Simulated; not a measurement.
# GaHSnBa, PBEsol: a self-consistent calculation at fixed positions

Program: an electronic-structure code (development build), plane waves with its own PAW datasets. The cell is strained, with displaced atoms. It was generated, and needn't be a real material.

## Input

Lengths are in Å, energies in eV and positions fractional. Keys for the starting density, mixing and convergence are left out.

```yaml
crystal:
  lattice:
    - [4.610501, -0.005901, -0.005142]
    - [-2.310361, 3.991259, -0.001287]
    - [-0.006077, -0.005264, 5.459532]
  atoms:
    - { symbol: Ga, position: [0.628871, 0.31505, 0.568472] }
    - { symbol: H, position: [0.648017, 0.329167, 0.895881] }
    - { symbol: Sn, position: [0.30477, 0.62812, 0.417599] }
    - { symbol: Ba, position: [0.996241, 0.983548, 0.003114] }
kpoints:
  mp_grid: { grid: [5, 5, 4], shift: [0.5, 0.5, 0.5] }
magnetization:
  spin_polarized: false
scf:
  occupations: { method: fermi_dirac, width: 0.0265 }
  lower_state_search: "off"
hamiltonian:
  pseudopotentials: { kind: paw }
  xc: pbesol
basis:
  ecutwfc: 420
```

## Result

- Free energy: -15573.2620 eV per cell, -3893.3155 eV per atom (its zero depends on the PAW datasets)
- Energy extrapolated to zero smearing: -15573.2620 eV per cell
- Valence electrons: 38
- k-points at the start of the run: 50
- Spin: not polarised

Electrons near each atom are the smooth valence density's integral over a sphere (radii in Å: Ga 1.40, H 0.66, Sn 1.40, Ba 1.40). The spheres may overlap, only waves up to 11 Å⁻¹ are summed, and the values aren't ionic charges.

| Atom | Electrons |
|---|---|
| Ga 1 | 11.99 |
| H 2 | 0.63 |
| Sn 3 | 12.32 |
| Ba 4 | 7.35 |

Long-wave Fourier components of the smooth valence density, as its integral over the cell times exp(-iG·r), in electrons:

| h k l | d, Å | Re | Im |
|---|---|---|---|
| 0 0 1 | 5.460 | -12.9 | -0.59 |
| 1 -1 0 | 3.996 | -3.77 | -1.66 |
| 0 1 0 | 3.988 | -6.40 | -2.43 |
| 1 0 0 | 3.987 | -5.92 | -1.22 |
| 1 -1 -1 | 3.226 | 2.39 | 0.17 |
| 1 0 -1 | 3.224 | 19.2 | 3.03 |
| 0 1 -1 | 3.224 | 5.03 | 1.17 |
| 1 -1 1 | 3.223 | 18.2 | 0.45 |
| 0 1 1 | 3.217 | 19.2 | 3.47 |
| 1 0 1 | 3.216 | 4.65 | -0.16 |
| 0 0 2 | 2.730 | 12.4 | 0.39 |
| 1 -2 0 | 2.306 | 15.9 | -2.09 |
| 2 -1 0 | 2.305 | 15.6 | 3.44 |
| 1 1 0 | 2.301 | 15.1 | 5.47 |

This state isn't known to be the ground state.
